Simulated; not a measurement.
# F12Mo4, PBE: a self-consistent calculation at fixed positions

Program: an electronic-structure code (development build), plane waves with its own PAW datasets. The cell is a slab in vacuum. It was generated, and needn't be a real material.

## Input

Lengths are in Å, energies in eV and positions fractional. Keys for the starting density, mixing and convergence are left out.

```yaml
crystal:
  lattice:
    - [7.786136, 0.0, 0.0]
    - [-0.016957, 5.243403, 0.0]
    - [0.0, 0.0, 21.81255503]
  atoms:
    - { symbol: F, position: [0.501334, 0.395403, 0.4407543] }
    - { symbol: F, position: [0.06218, 0.898347, 0.57587635] }
    - { symbol: F, position: [0.353682, 0.914138, 0.48460998] }
    - { symbol: F, position: [0.902332, 0.418012, 0.60286909] }
    - { symbol: F, position: [0.651508, 0.953061, 0.38968383] }
    - { symbol: F, position: [0.210562, 0.474028, 0.52204439] }
    - { symbol: F, position: [0.868633, 0.247752, 0.46781608] }
    - { symbol: F, position: [0.398378, 0.78349, 0.61031617] }
    - { symbol: F, position: [0.988178, 0.782504, 0.44477227] }
    - { symbol: F, position: [0.544239, 0.243243, 0.58037839] }
    - { symbol: F, position: [0.153563, 0.214149, 0.39812911] }
    - { symbol: F, position: [0.701416, 0.726037, 0.52226287] }
    - { symbol: Mo, position: [0.89978, 0.117495, 0.39288959] }
    - { symbol: Mo, position: [0.466558, 0.605462, 0.52096254] }
    - { symbol: Mo, position: [0.434733, 0.105494, 0.39723894] }
    - { symbol: Mo, position: [0.983021, 0.579283, 0.52579514] }
kpoints:
  mp_grid: { grid: [3, 4, 1], shift: [0.5, 0.0, 0.0] }
magnetization:
  spin_polarized: false
scf:
  occupations: { method: fermi_dirac }
  lower_state_search: "off"
hamiltonian:
  pseudopotentials: { kind: paw }
  xc: pbe
efield:
  axis: 3
  dipole_correction: true
  amplitude: -0.286
basis:
  ecutwfc: 420
```

## Result

- Free energy: -29512.5250 eV per cell, -1844.5328 eV per atom (its zero depends on the PAW datasets)
- Energy extrapolated to zero smearing: -29512.1239 eV per cell
- Valence electrons: 140
- k-points at the start of the run: 7
- Spin: not polarised

Electrons near each atom are the smooth valence density's integral over a sphere (radii in Å: F 0.96, Mo 1.40). The spheres may overlap, only waves up to 11 Å⁻¹ are summed, and the values aren't ionic charges.

| Atom | Electrons |
|---|---|
| F 1 | 6.78 |
| F 2 | 6.57 |
| F 3 | 6.68 |
| F 4 | 6.58 |
| F 5 | 6.77 |
| F 6 | 6.77 |
| F 7 | 6.78 |
| F 8 | 6.52 |
| F 9 | 6.69 |
| F 10 | 6.52 |
| F 11 | 6.69 |
| F 12 | 6.70 |
| Mo 13 | 12.89 |
| Mo 14 | 12.46 |
| Mo 15 | 12.86 |
| Mo 16 | 12.63 |

Long-wave Fourier components of the smooth valence density, as the integral over the cell of the density times exp(-iG·r), in electrons:

| h k l | d, Å | Re | Im |
|---|---|---|---|
| 0 0 1 | 21.813 | -124 | -10.9 |
| 0 0 2 | 10.906 | 82.2 | 15.3 |
| 1 0 0 | 7.786 | -1.43 | 0.21 |
| 1 0 1 | 7.333 | 3.99 | 0.73 |
| 1 0 -1 | 7.333 | -2.16 | 0.17 |
| 0 0 3 | 7.271 | -32.7 | -10.8 |
| 1 0 2 | 6.337 | -4.35 | -2.60 |
| 1 0 -2 | 6.337 | 4.83 | -1.48 |
| 0 0 4 | 5.453 | -6.33 | -0.04 |
| 1 0 3 | 5.314 | 2.79 | 4.43 |
| 1 0 -3 | 5.314 | -5.17 | 2.83 |
| 0 1 0 | 5.243 | 2.23 | -1.81 |
| 0 1 1 | 5.098 | -12.5 | -19.1 |
| 0 1 -1 | 5.098 | 16.9 | 16.2 |

This state isn't known to be the ground state.
